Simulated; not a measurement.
# KCo2Te9, r2SCAN with spin-orbit coupling: a self-consistent calculation at fixed positions

Program: an electronic-structure code (development build), plane waves with its own PAW datasets. The cell is a known structure type with other elements put in, then strained and with its atoms displaced. It was generated, and needn't be a real material.

## Input

Lengths are in Å, energies in eV and positions fractional. Keys for the starting density, mixing and convergence are left out.

```yaml
crystal:
  lattice:
    - [4.744216, 7.7223, 0.014241]
    - [-4.776167, 7.740746, 0.141878]
    - [-0.061505, 0.043434, 4.69862]
  atoms:
    - { symbol: K, position: [0.987995, 0.03984, 0.98124] }
    - { symbol: Co, position: [0.302759, 0.34768, 0.997087] }
    - { symbol: Co, position: [0.664539, 0.658068, 0.983222] }
    - { symbol: Te, position: [0.212315, 0.206299, 0.494261] }
    - { symbol: Te, position: [0.798081, 0.40835, 0.524587] }
    - { symbol: Te, position: [0.581258, 0.184948, 0.499319] }
    - { symbol: Te, position: [0.790847, 0.799775, 0.519223] }
    - { symbol: Te, position: [0.213167, 0.57882, 0.460743] }
    - { symbol: Te, position: [0.426628, 0.787518, 0.514675] }
    - { symbol: Te, position: [0.024512, 0.47579, 0.028551] }
    - { symbol: Te, position: [0.516519, 0.477252, 0.039949] }
    - { symbol: Te, position: [0.48212, 0.990683, 0.006108] }
kpoints:
  mp_grid: { grid: [3, 3, 4], shift: [0.0, 0.5, 0.0] }
magnetization:
  noncollinear: true
  spin_orbit: true
scf:
  occupations: { method: fermi_dirac, width: 0.0405 }
hamiltonian:
  pseudopotentials: { kind: paw_fr }
  xc: r2scan
basis:
  ecutwfc: 500
```

## Result

- Free energy: -74647.9516 eV per cell, -6220.6626 eV per atom (its zero depends on the PAW datasets)
- Energy extrapolated to zero smearing: -74647.9192 eV per cell
- Valence electrons: 187
- k-points at the start of the run: 19
- Spin: spinor wavefunctions, with every site's spin moment under 0.01 μB

Electrons near each atom are the smooth valence density's integral over a sphere (radii in Å: K 1.40, Co 1.39, Te 1.40). The spheres may overlap, only waves up to 11 Å⁻¹ are summed, and the values aren't ionic charges.

| Atom | Electrons |
|---|---|
| K 1 | 7.80 |
| Co 2 | 16.61 |
| Co 3 | 16.30 |
| Te 4 | 14.00 |
| Te 5 | 13.99 |
| Te 6 | 13.98 |
| Te 7 | 13.98 |
| Te 8 | 13.98 |
| Te 9 | 13.97 |
| Te 10 | 14.16 |
| Te 11 | 14.07 |
| Te 12 | 14.01 |

Long-wave Fourier components of the smooth valence density, as its integral over the cell times exp(-iG·r), in electrons:

| h k l | d, Å | Re | Im |
|---|---|---|---|
| 0 1 0 | 8.118 | -32.3 | -5.47 |
| 1 0 0 | 8.092 | -31.3 | -2.81 |
| 1 1 0 | 7.730 | -35.5 | -3.59 |
| 1 -1 0 | 4.759 | 12.2 | 9.41 |
| 0 0 1 | 4.697 | -1.24 | -2.12 |
| 1 2 0 | 4.539 | 11.4 | -0.32 |
| 2 1 0 | 4.525 | 14.9 | 10.4 |
| 0 1 1 | 4.124 | -17.5 | 2.29 |
| 1 0 -1 | 4.084 | -1.44 | -3.55 |
| 0 2 0 | 4.059 | 1.99 | 3.97 |
| 1 1 1 | 4.049 | -4.25 | -5.65 |
| 2 0 0 | 4.046 | -5.63 | -4.96 |
| 1 0 1 | 4.040 | -15.3 | -2.80 |
| 0 1 -1 | 4.009 | -13.3 | -9.10 |

A later search on this cell and these settings reached a state 90 meV per atom lower, so the state above isn't the ground state.
